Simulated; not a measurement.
# Ga2O4Cu2, r2SCAN +U: a self-consistent calculation at fixed positions

Program: an electronic-structure code (development build), plane waves with its own PAW datasets. The cell matches entry 1537363 of the Crystallography Open Database, at 1.024 times its volume per atom.

## Input

Lengths are in Å, energies in eV and positions fractional. Keys for the starting density, mixing and convergence are left out.

```yaml
crystal:
  lattice:
    - [11.25365769, 2.95234044, 0.0]
    - [10.47912359, 4.32691317, 2.61282527]
    - [11.25365769, 1.37457273, 2.61282527]
  atoms:
    - { symbol: Ga, position: [0.25, 0.25, 0.25] }
    - { symbol: Ga, position: [0.75, 0.75, 0.75] }
    - { symbol: O, position: [0.055, 0.055, 0.055] }
    - { symbol: O, position: [0.555, 0.555, 0.555] }
    - { symbol: O, position: [0.445, 0.445, 0.445] }
    - { symbol: O, position: [0.945, 0.945, 0.945] }
    - { symbol: Cu, position: [0.0, 0.0, 0.0] }
    - { symbol: Cu, position: [0.5, 0.5, 0.5] }
kpoints:
  mp_grid: { grid: [7, 7, 7], shift: [0.5, 0.5, 0.5] }
magnetization:
  spin_polarized: true
scf:
  occupations: { method: fermi_dirac, width: 0.0731 }
hamiltonian:
  pseudopotentials: { kind: paw }
  xc: r2scan
  hubbard:
    projectors: all-electron-ortho-atomic
    sites:
      - { species: Cu, l: d, u_eff: 4.49 }
      - { species: O, l: p, u_eff: 3.41 }
basis:
  ecutwfc: 500
```

## Result

- Free energy: -23112.4888 eV per cell, -2889.0611 eV per atom (its zero depends on the PAW datasets)
- Energy extrapolated to zero smearing: -23112.4888 eV per cell
- Valence electrons: 88
- k-points at the start of the run: 44
- Spin: collinear, with every site's spin moment under 0.01 μB

Electrons near each atom are the smooth valence density's integral over a sphere (radii in Å: Ga 1.40, O 0.95, Cu 1.40). The spheres may overlap, only waves up to 11 Å⁻¹ are summed, and the values aren't ionic charges.

| Atom | Electrons |
|---|---|
| Ga 1 | 12.62 |
| Ga 2 | 12.62 |
| O 3 | 5.83 |
| O 4 | 5.83 |
| O 5 | 5.83 |
| O 6 | 5.83 |
| Cu 7 | 18.74 |
| Cu 8 | 18.74 |

Long-wave Fourier components of the smooth valence density, as its integral over the cell times exp(-iG·r), in electrons:

| h k l | d, Å | Re | Im |
|---|---|---|---|
| 2 2 2 | 5.750 | 1.36 | 0.00 |
| 4 4 4 | 2.875 | 36.8 | 0.00 |
| 1 0 1 | 2.613 | 23.3 | 0.00 |
| 1 1 0 | 2.613 | 23.3 | 0.00 |
| 0 1 1 | 2.613 | 23.3 | 0.00 |
| 1 2 1 | 2.527 | 46.1 | 0.00 |
| 1 1 2 | 2.527 | 46.1 | 0.00 |
| 2 1 1 | 2.527 | 46.1 | 0.00 |
| 3 2 3 | 2.254 | 27.0 | 0.00 |
| 3 3 2 | 2.254 | 27.0 | 0.00 |
| 2 3 3 | 2.254 | 27.0 | 0.00 |
| 3 4 3 | 2.098 | -3.13 | 0.00 |
| 3 3 4 | 2.098 | -3.13 | 0.00 |
| 4 3 3 | 2.098 | -3.13 | 0.00 |

This state isn't known to be the ground state.
